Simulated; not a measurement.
# Ag6Sb2, a composed functional: a self-consistent calculation at fixed positions

Program: an electronic-structure code (development build), plane waves with its own PAW datasets. The cell is a known structure type with other elements put in, then strained and with its atoms displaced. It was generated, and needn't be a real material.

## Input

Lengths are in Å, energies in eV and positions fractional. Keys for the starting density, mixing and convergence are left out.

```yaml
crystal:
  lattice:
    - [6.111248, 0.027593, 0.040755]
    - [0.022101, 4.685343, 0.249676]
    - [0.035403, 0.270783, 5.334461]
  atoms:
    - { symbol: Ag, position: [0.033041, 0.257065, 0.681323] }
    - { symbol: Ag, position: [0.516748, 0.211171, 0.680832] }
    - { symbol: Ag, position: [0.485258, 0.754649, 0.349084] }
    - { symbol: Ag, position: [0.986851, 0.755408, 0.339202] }
    - { symbol: Ag, position: [0.238421, 0.750179, 0.828485] }
    - { symbol: Ag, position: [0.742931, 0.268004, 0.155681] }
    - { symbol: Sb, position: [0.22731, 0.263379, 0.193618] }
    - { symbol: Sb, position: [0.73122, 0.691091, 0.852917] }
kpoints:
  mp_grid: { grid: [2, 3, 2], shift: [0, 0, 0] }
magnetization:
  spin_polarized: false
scf:
  occupations: { method: gaussian, width: 0.0239 }
hamiltonian:
  pseudopotentials: { kind: paw }
  xc:
    exchange: pbe
    correlation: pbe
    exx: { coeff: 0.283, omega: 0.181 }
basis:
  ecutwfc: 420
```

## Result

The hybrid ran on the mesh above. Its free energy and density were then corrected to a 3×4×4 mesh, by adding the change that a PBE run showed between the two meshes.

- Free energy: -58543.3541 eV per cell, -7317.9193 eV per atom (its zero depends on the PAW datasets)
- Valence electrons: 144
- k-points at the start of the run: 8
- Spin: not polarised

Electrons near each atom are the smooth valence density's integral over a sphere (radii in Å: Ag 1.40, Sb 1.40). The spheres may overlap, only waves up to 11 Å⁻¹ are summed, and the values aren't ionic charges.

| Atom | Electrons |
|---|---|
| Ag 1 | 18.12 |
| Ag 2 | 18.11 |
| Ag 3 | 18.07 |
| Ag 4 | 18.10 |
| Ag 5 | 18.13 |
| Ag 6 | 18.23 |
| Sb 7 | 13.11 |
| Sb 8 | 13.21 |

Long-wave Fourier components of the smooth valence density, as its integral over the cell times exp(-iG·r), in electrons:

| h k l | d, Å | Re | Im |
|---|---|---|---|
| 1 0 0 | 6.111 | 0.54 | -1.83 |
| 0 0 1 | 5.312 | -3.50 | 1.72 |
| 0 1 0 | 4.667 | -2.86 | -0.16 |
| 1 0 1 | 4.034 | 8.96 | 3.16 |
| 1 0 -1 | 3.984 | -7.34 | 6.49 |
| 1 1 0 | 3.724 | 3.89 | -5.09 |
| 0 1 1 | 3.701 | 2.52 | -2.07 |
| 1 -1 0 | 3.694 | -11.2 | -2.92 |
| 0 1 -1 | 3.338 | -12.3 | -3.94 |
| 1 1 1 | 3.188 | 8.97 | -4.32 |
| 1 -1 -1 | 3.145 | -5.64 | 1.03 |
| 2 0 0 | 3.055 | 6.71 | -11.0 |
| 1 -1 1 | 2.932 | -1.91 | -7.03 |
| 1 1 -1 | 2.927 | 5.60 | -0.35 |

This state isn't known to be the ground state.
